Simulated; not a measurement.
# Te6Re6Ag, PBE: a self-consistent calculation at fixed positions

Program: an electronic-structure code (development build), plane waves with its own PAW datasets. The cell is a known structure type with other elements put in, then strained and with its atoms displaced. It was generated, and needn't be a real material.

## Input

Lengths are in Å, energies in eV and positions fractional. Keys for the starting density, mixing and convergence are left out.

```yaml
crystal:
  lattice:
    - [-0.058852, 4.629019, -0.029872]
    - [8.55431, -2.426501, -0.044781]
    - [4.345019, -0.004216, -8.432583]
  atoms:
    - { symbol: Te, position: [0.889152, 0.775878, 0.640146] }
    - { symbol: Te, position: [0.070005, 0.241626, 0.353767] }
    - { symbol: Re, position: [0.670054, 0.448443, 0.688236] }
    - { symbol: Re, position: [0.244048, 0.55501, 0.31504] }
    - { symbol: Ag, position: [0.057782, 0.017678, 0.994325] }
    - { symbol: Re, position: [0.839797, 0.689653, 0.391719] }
    - { symbol: Re, position: [0.123034, 0.297387, 0.620868] }
    - { symbol: Te, position: [0.814072, 0.636356, 0.074928] }
    - { symbol: Te, position: [0.217005, 0.386844, 0.887833] }
    - { symbol: Te, position: [0.541262, 0.080505, 0.716555] }
    - { symbol: Te, position: [0.42843, 0.89791, 0.249885] }
    - { symbol: Re, position: [0.664429, 0.393632, 0.399714] }
    - { symbol: Re, position: [0.352821, 0.649164, 0.582295] }
kpoints:
  mp_grid: { grid: [4, 3, 2], shift: [0.5, 0.0, 0.5] }
magnetization:
  spin_polarized: false
scf:
  occupations: { method: fermi_dirac }
  lower_state_search: "off"
hamiltonian:
  pseudopotentials: { kind: paw }
  xc: pbe
basis:
  ecutwfc: 420
```

## Result

- Free energy: -114674.0468 eV per cell, -8821.0805 eV per atom (its zero depends on the PAW datasets)
- Energy extrapolated to zero smearing: -114673.8493 eV per cell
- Valence electrons: 205
- k-points at the start of the run: 12
- Spin: not polarised

Electrons near each atom are the smooth valence density's integral over a sphere (radii in Å: Te 1.40, Re 1.40, Ag 1.40). The spheres may overlap, only waves up to 11 Å⁻¹ are summed, and the values aren't ionic charges.

| Atom | Electrons |
|---|---|
| Te 1 | 14.29 |
| Te 2 | 14.29 |
| Re 3 | 13.84 |
| Re 4 | 13.86 |
| Ag 5 | 17.94 |
| Re 6 | 13.79 |
| Re 7 | 13.59 |
| Te 8 | 14.03 |
| Te 9 | 14.19 |
| Te 10 | 14.09 |
| Te 11 | 14.19 |
| Re 12 | 13.82 |
| Re 13 | 13.80 |

Long-wave Fourier components of the smooth valence density, as its integral over the cell times exp(-iG·r), in electrons:

| h k l | d, Å | Re | Im |
|---|---|---|---|
| 0 0 1 | 8.401 | -33.6 | 2.48 |
| 0 1 1 | 7.653 | 47.2 | 0.81 |
| 0 1 0 | 7.548 | -28.6 | 3.45 |
| 0 1 2 | 4.718 | 22.1 | -5.55 |
| 0 1 -1 | 4.644 | 8.74 | -3.36 |
| 1 -1 0 | 4.461 | 22.4 | -2.13 |
| 1 0 0 | 4.389 | 15.8 | -4.83 |
| 0 2 1 | 4.261 | 29.1 | -0.33 |
| 0 0 2 | 4.201 | -7.21 | -0.78 |
| 1 -1 -1 | 4.160 | 9.68 | -15.6 |
| 1 0 1 | 4.149 | 8.78 | -13.3 |
| 0 2 2 | 3.826 | -19.0 | -6.09 |
| 0 2 0 | 3.774 | 1.50 | -1.09 |
| 1 -1 1 | 3.751 | 15.7 | 2.07 |

This state isn't known to be the ground state.
